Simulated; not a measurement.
# Ag2YIn, PBE: a self-consistent calculation at fixed positions

Program: an electronic-structure code (development build), plane waves with its own PAW datasets. The cell matches entry 1509655 of the Crystallography Open Database, at 0.976 times its volume per atom.

## Input

Lengths are in Å, energies in eV and positions fractional. Keys for the starting density, mixing and convergence are left out.

```yaml
crystal:
  lattice:
    - [0.0, 3.428841, 3.428841]
    - [3.428841, 0.0, 3.428841]
    - [3.428841, 3.428841, 0.0]
  atoms:
    - { symbol: Ag, position: [0.25, 0.25, 0.25] }
    - { symbol: Ag, position: [0.75, 0.75, 0.75] }
    - { symbol: "Y", position: [0.5, 0.5, 0.5] }
    - { symbol: In, position: [0.0, 0.0, 0.0] }
kpoints:
  mp_grid: { grid: [5, 5, 5], shift: [0.0, 0.0, 0.0] }
magnetization:
  spin_polarized: false
scf:
  occupations: { method: fermi_dirac }
  lower_state_search: "off"
hamiltonian:
  pseudopotentials: { kind: paw }
  xc: pbe
basis:
  ecutwfc: 420
```

## Result

- Free energy: -24629.0982 eV per cell, -6157.2745 eV per atom (its zero depends on the PAW datasets)
- Energy extrapolated to zero smearing: -24629.0744 eV per cell
- Valence electrons: 62
- k-points at the start of the run: 10
- Spin: not polarised

Electrons near each atom are the smooth valence density's integral over a sphere (radii in Å: Ag 1.40, Y 1.40, In 1.40). The spheres may overlap, only waves up to 11 Å⁻¹ are summed, and the values aren't ionic charges.

| Atom | Electrons |
|---|---|
| Ag 1 | 18.17 |
| Ag 2 | 18.17 |
| Y 3 | 8.94 |
| In 4 | 11.53 |

Long-wave Fourier components of the smooth valence density, as the integral over the cell of the density times exp(-iG·r), in electrons:

| h k l | d, Å | Re | Im |
|---|---|---|---|
| 0 1 0 | 3.959 | 2.43 | 0.00 |
| 1 0 0 | 3.959 | 2.43 | 0.00 |
| 0 0 1 | 3.959 | 2.43 | 0.00 |
| 1 1 1 | 3.959 | 2.43 | 0.00 |
| 1 1 0 | 3.429 | -13.1 | 0.00 |
| 0 1 1 | 3.429 | -13.1 | 0.00 |
| 1 0 1 | 3.429 | -13.1 | 0.00 |
| 1 -1 0 | 2.425 | 30.9 | 0.00 |
| 0 1 -1 | 2.425 | 30.9 | 0.00 |
| 1 0 -1 | 2.425 | 30.9 | 0.00 |
| 1 2 1 | 2.425 | 30.9 | 0.00 |
| 2 1 1 | 2.425 | 30.9 | 0.00 |
| 1 1 2 | 2.425 | 30.9 | 0.00 |
| 0 2 1 | 2.068 | 1.90 | 0.00 |

This state isn't known to be the ground state.
